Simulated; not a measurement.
# Ag4Ba2, r2SCAN: a self-consistent calculation at fixed positions

Program: an electronic-structure code (development build), plane waves with its own PAW datasets. The cell is disordered. It was generated, and needn't be a real material.

## Input

Lengths are in Å, energies in eV and positions fractional. Keys for the starting density, mixing and convergence are left out.

```yaml
crystal:
  lattice:
    - [4.907763, 1.430934, -0.581568]
    - [0.356762, 7.415824, 1.356202]
    - [-1.176463, -0.23636, 5.386946]
  atoms:
    - { symbol: Ag, position: [0.479477, 0.63605, 0.797553] }
    - { symbol: Ag, position: [0.271261, 0.035716, 0.763132] }
    - { symbol: Ag, position: [0.577492, 0.360032, 0.498946] }
    - { symbol: Ag, position: [0.103484, 0.516883, 0.003646] }
    - { symbol: Ba, position: [0.777926, 0.72317, 0.372075] }
    - { symbol: Ba, position: [0.890848, 0.159408, 0.126677] }
kpoints:
  mp_grid: { grid: [4, 3, 4], shift: [0.0, 0.0, 0.0] }
magnetization:
  spin_polarized: false
scf:
  occupations: { method: cold, width: 0.0879 }
  lower_state_search: "off"
hamiltonian:
  pseudopotentials: { kind: paw }
  xc: r2scan
basis:
  ecutwfc: 500
```

## Result

- Free energy: -42344.6383 eV per cell, -7057.4397 eV per atom (its zero depends on the PAW datasets)
- Energy extrapolated to zero smearing: -42344.6377 eV per cell
- Valence electrons: 96
- k-points at the start of the run: 26
- Spin: not polarised

Electrons near each atom are the smooth valence density's integral over a sphere (radii in Å: Ag 1.40, Ba 1.40). The spheres may overlap, only waves up to 11 Å⁻¹ are summed, and the values aren't ionic charges.

| Atom | Electrons |
|---|---|
| Ag 1 | 18.09 |
| Ag 2 | 18.01 |
| Ag 3 | 18.03 |
| Ag 4 | 18.06 |
| Ba 5 | 7.36 |
| Ba 6 | 7.37 |

Long-wave Fourier components of the smooth valence density, as the integral over the cell of the density times exp(-iG·r), in electrons:

| h k l | d, Å | Re | Im |
|---|---|---|---|
| 0 1 0 | 6.986 | -20.2 | -1.24 |
| 0 0 1 | 5.061 | 6.22 | 22.3 |
| 0 1 1 | 4.676 | -11.9 | 14.0 |
| 1 1 0 | 4.647 | 9.11 | -10.3 |
| 1 0 0 | 4.538 | -13.6 | -10.3 |
| 1 0 -1 | 4.291 | 0.18 | 0.83 |
| 1 1 -1 | 3.897 | -37.3 | -6.44 |
| 0 1 -1 | 3.692 | 2.32 | 5.46 |
| 0 2 0 | 3.493 | 15.7 | -14.5 |
| 1 -1 -1 | 3.456 | -20.3 | 20.6 |
| 1 2 0 | 3.429 | -0.80 | -29.7 |
| 1 -1 0 | 3.301 | 3.14 | -5.87 |
| 0 2 1 | 3.272 | 32.5 | -8.10 |
| 1 1 1 | 3.088 | 5.68 | 4.55 |

This state isn't known to be the ground state.
